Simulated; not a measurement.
# Nd2S2, r2SCAN: a self-consistent calculation at fixed positions

Program: an electronic-structure code (development build), plane waves with its own PAW datasets. The cell is a known structure type with other elements put in, at an estimated volume. It was generated, and needn't be a real material.

## Input

Lengths are in Å, energies in eV and positions fractional. Keys for the starting density, mixing and convergence are left out.

```yaml
crystal:
  lattice:
    - [2.791978, 2.791978, 5.583956]
    - [5.583956, 2.791978, 2.791978]
    - [2.791978, 5.583956, 2.791978]
  atoms:
    - { symbol: Nd, position: [0.25, 0.25, 0.25], spin: 3.0 }
    - { symbol: Nd, position: [0.75, 0.75, 0.75], spin: 3.0 }
    - { symbol: S, position: [0.0, 0.0, 0.0], spin: 0.0 }
    - { symbol: S, position: [0.5, 0.5, 0.5], spin: 0.0 }
kpoints:
  mp_grid: { grid: [5, 5, 5], shift: [0.0, 0.0, 0.0] }
magnetization:
  spin_polarized: true
scf:
  occupations: { method: fermi_dirac }
hamiltonian:
  pseudopotentials: { kind: paw }
  xc: r2scan
basis:
  ecutwfc: 500
```

## Result

- Free energy: -16511.7742 eV per cell, -4127.9436 eV per atom (its zero depends on the PAW datasets)
- Energy extrapolated to zero smearing: -16511.7096 eV per cell
- Valence electrons: 40
- k-points at the start of the run: 63 (the crystal's symmetry wasn't imposed)
- Spin: collinear
- Total spin moment of the cell: about 7.0 μB

Electrons near each atom are the smooth valence density's integral over a sphere (radii in Å: Nd 1.40, S 1.32). The spheres may overlap, only waves up to 11 Å⁻¹ are summed, and the values aren't ionic charges. The spin moments are the program's own, from other spheres that don't overlap.

| Atom | Electrons | Spin moment, μB |
|---|---|---|
| Nd 1 | 11.68 | 3.29 |
| Nd 2 | 11.68 | 3.29 |
| S 3 | 5.59 | -0.03 |
| S 4 | 5.59 | -0.03 |

Long-wave Fourier components of the smooth valence density, as its integral over the cell times exp(-iG·r), in electrons:

| h k l | d, Å | Re | Im |
|---|---|---|---|
| 2 2 2 | 3.224 | -8.37 | 0.00 |
| 0 1 1 | 3.224 | -8.35 | 0.00 |
| 1 0 1 | 3.224 | -8.35 | 0.00 |
| 1 1 0 | 3.224 | -8.35 | 0.00 |
| 1 1 2 | 2.792 | 16.8 | 0.00 |
| 2 1 1 | 2.792 | 16.8 | 0.00 |
| 1 2 1 | 2.792 | 16.8 | 0.00 |
| 3 2 3 | 1.974 | 7.69 | 0.00 |
| 0 1 -1 | 1.974 | 7.64 | 0.00 |
| 2 3 3 | 1.974 | 7.69 | 0.00 |
| 3 3 2 | 1.974 | 7.69 | 0.00 |
| 1 0 -1 | 1.974 | 7.64 | 0.00 |
| 1 -1 0 | 1.974 | 7.64 | 0.00 |
| 1 2 3 | 1.684 | -3.37 | 0.00 |

This state isn't known to be the ground state. An open f shell has many self-consistent states, and a run often ends in a higher one.
